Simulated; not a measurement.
# S2Fe2, LDA: a self-consistent calculation at fixed positions

Program: an electronic-structure code (development build), plane waves with its own PAW datasets. The cell is a known structure type with other elements put in, at an estimated volume. It was generated, and needn't be a real material.

## Input

Lengths are in Å, energies in eV and positions fractional. Keys for the starting density, mixing and convergence are left out.

```yaml
crystal:
  lattice:
    - [0.0, 2.514847, 2.514847]
    - [2.514847, 0.0, 2.514847]
    - [5.029694, 5.029694, 0.0]
  atoms:
    - { symbol: S, position: [0.5, 0.5, 0.25] }
    - { symbol: Fe, position: [0.0, 0.0, 0.0], spin: 3.3, spin_axis: [0.0, 0.0, 1.0] }
    - { symbol: S, position: [0.5, 0.5, 0.75] }
    - { symbol: Fe, position: [0.0, 0.0, 0.5], spin: 3.3, spin_axis: [0.96069, 0.0, -0.27762] }
kpoints:
  mp_grid: { grid: [6, 6, 3], shift: [0.0, 0.0, 0.0] }
magnetization:
  noncollinear: true
  spin_orbit: false
scf:
  occupations: { method: fermi_dirac, width: 0.0505 }
hamiltonian:
  pseudopotentials: { kind: paw }
  xc: lda
basis:
  ecutwfc: 420
```

## Result

The moments were held by a constraint that the input above leaves out: spin_locking {"lock_directions": true}.

- Free energy: -10578.9611 eV per cell, -2644.7403 eV per atom (its zero depends on the PAW datasets)
- Energy extrapolated to zero smearing: -10578.9370 eV per cell
- Valence electrons: 44
- k-points at the start of the run: 16
- Spin: spinor wavefunctions
- Total spin moment of the cell: about (3.3, 0.0, 2.5) μB

Electrons near each atom are the smooth valence density's integral over a sphere (radii in Å: S 1.32, Fe 1.40). The spheres may overlap, only waves up to 11 Å⁻¹ are summed, and the values aren't ionic charges. The spin moments are the program's own, under a smooth weight round each atom that overlaps its neighbours', so an atom can show some of a neighbour's spin and they needn't add up to the total.

| Atom | Electrons | Spin moment (x, y, z), μB |
|---|---|---|
| S 1 | 5.40 | 0.11, 0.00, 0.08 |
| Fe 2 | 15.31 | 0.02, 0.00, 2.95 |
| S 3 | 5.40 | 0.11, 0.00, 0.08 |
| Fe 4 | 15.31 | 2.84, 0.00, -0.81 |

Long-wave Fourier components of the smooth valence density, as the integral over the cell of the density times exp(-iG·r), in electrons:

| h k l | d, Å | Re | Im |
|---|---|---|---|
| 0 0 2 | 2.904 | 17.3 | 0.00 |
| 0 1 0 | 2.904 | 17.4 | 0.00 |
| 1 0 0 | 2.904 | 17.4 | 0.00 |
| 1 1 2 | 2.904 | 17.4 | 0.00 |
| 0 1 2 | 2.515 | 23.9 | 0.00 |
| 1 0 2 | 2.515 | 23.9 | 0.00 |
| 1 1 0 | 2.515 | 23.9 | 0.00 |
| 1 2 2 | 1.778 | 15.7 | 0.00 |
| 2 1 2 | 1.778 | 15.7 | 0.00 |
| 0 1 -2 | 1.778 | 15.7 | 0.00 |
| 1 0 -2 | 1.778 | 15.7 | 0.00 |
| 1 1 4 | 1.778 | 15.7 | 0.00 |
| 1 -1 0 | 1.778 | 15.7 | 0.00 |
| 0 1 4 | 1.516 | 12.2 | 0.00 |
